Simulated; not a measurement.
# SbBr2, a composed functional: a self-consistent calculation at fixed positions

Program: an electronic-structure code (development build), plane waves with its own PAW datasets. The cell is a known structure type with other elements put in, then strained and with its atoms displaced. It was generated, and needn't be a real material.

## Input

Lengths are in Å, energies in eV and positions fractional. Keys for the starting density, mixing and convergence are left out.

```yaml
crystal:
  lattice:
    - [0.031206, -2.019859, 3.323171]
    - [1.085727, -1.690148, -3.317282]
    - [5.7366, 1.731582, 3.374433]
  atoms:
    - { symbol: Sb, position: [0.017585, 0.002102, 0.999908] }
    - { symbol: Br, position: [0.757616, 0.256812, 0.747847] }
    - { symbol: Br, position: [0.259107, 0.7632, 0.245554] }
kpoints:
  mp_grid: { grid: [3, 3, 2], shift: [0, 0, 0] }
magnetization:
  spin_polarized: false
scf:
  occupations: { method: fermi_dirac }
hamiltonian:
  pseudopotentials: { kind: paw }
  xc:
    exchange: pbe
    correlation: pbe
    exx: { coeff: 0.48, omega: 0.123 }
basis:
  ecutwfc: 420
```

## Result

The hybrid ran on the mesh above. Its free energy and density were then corrected to a 5×6×3 mesh, by adding the change that a PBE run showed between the two meshes.

- Free energy: -12065.2092 eV per cell, -4021.7364 eV per atom (its zero depends on the PAW datasets)
- Valence electrons: 29
- k-points at the start of the run: 10
- Spin: not polarised

Electrons near each atom are the smooth valence density's integral over a sphere (radii in Å: Sb 1.40, Br 1.40). The spheres may overlap, only waves up to 11 Å⁻¹ are summed, and the values aren't ionic charges.

| Atom | Electrons |
|---|---|
| Sb 1 | 12.96 |
| Br 2 | 6.15 |
| Br 3 | 6.16 |

Long-wave Fourier components of the smooth valence density, as its integral over the cell times exp(-iG·r), in electrons:

| h k l | d, Å | Re | Im |
|---|---|---|---|
| 0 0 1 | 6.465 | 13.0 | 0.02 |
| 1 -1 1 | 3.325 | 9.30 | -0.90 |
| 1 0 0 | 3.309 | 9.39 | -1.02 |
| 0 1 0 | 3.299 | 9.57 | -0.15 |
| 0 0 2 | 3.232 | 2.83 | -0.26 |
| 1 0 1 | 3.184 | 2.98 | -0.81 |
| 0 1 -1 | 3.178 | 2.90 | 0.40 |
| 1 -1 0 | 3.164 | 2.94 | -0.95 |
| 1 -1 2 | 2.785 | 13.1 | -0.53 |
| 1 0 -1 | 2.754 | 12.9 | -1.25 |
| 0 1 1 | 2.747 | 13.0 | -0.31 |
| 1 0 2 | 2.550 | 7.50 | -0.83 |
| 0 1 -2 | 2.548 | 7.30 | -0.09 |
| 1 -1 -1 | 2.522 | 7.44 | -0.72 |

This state isn't known to be the ground state.
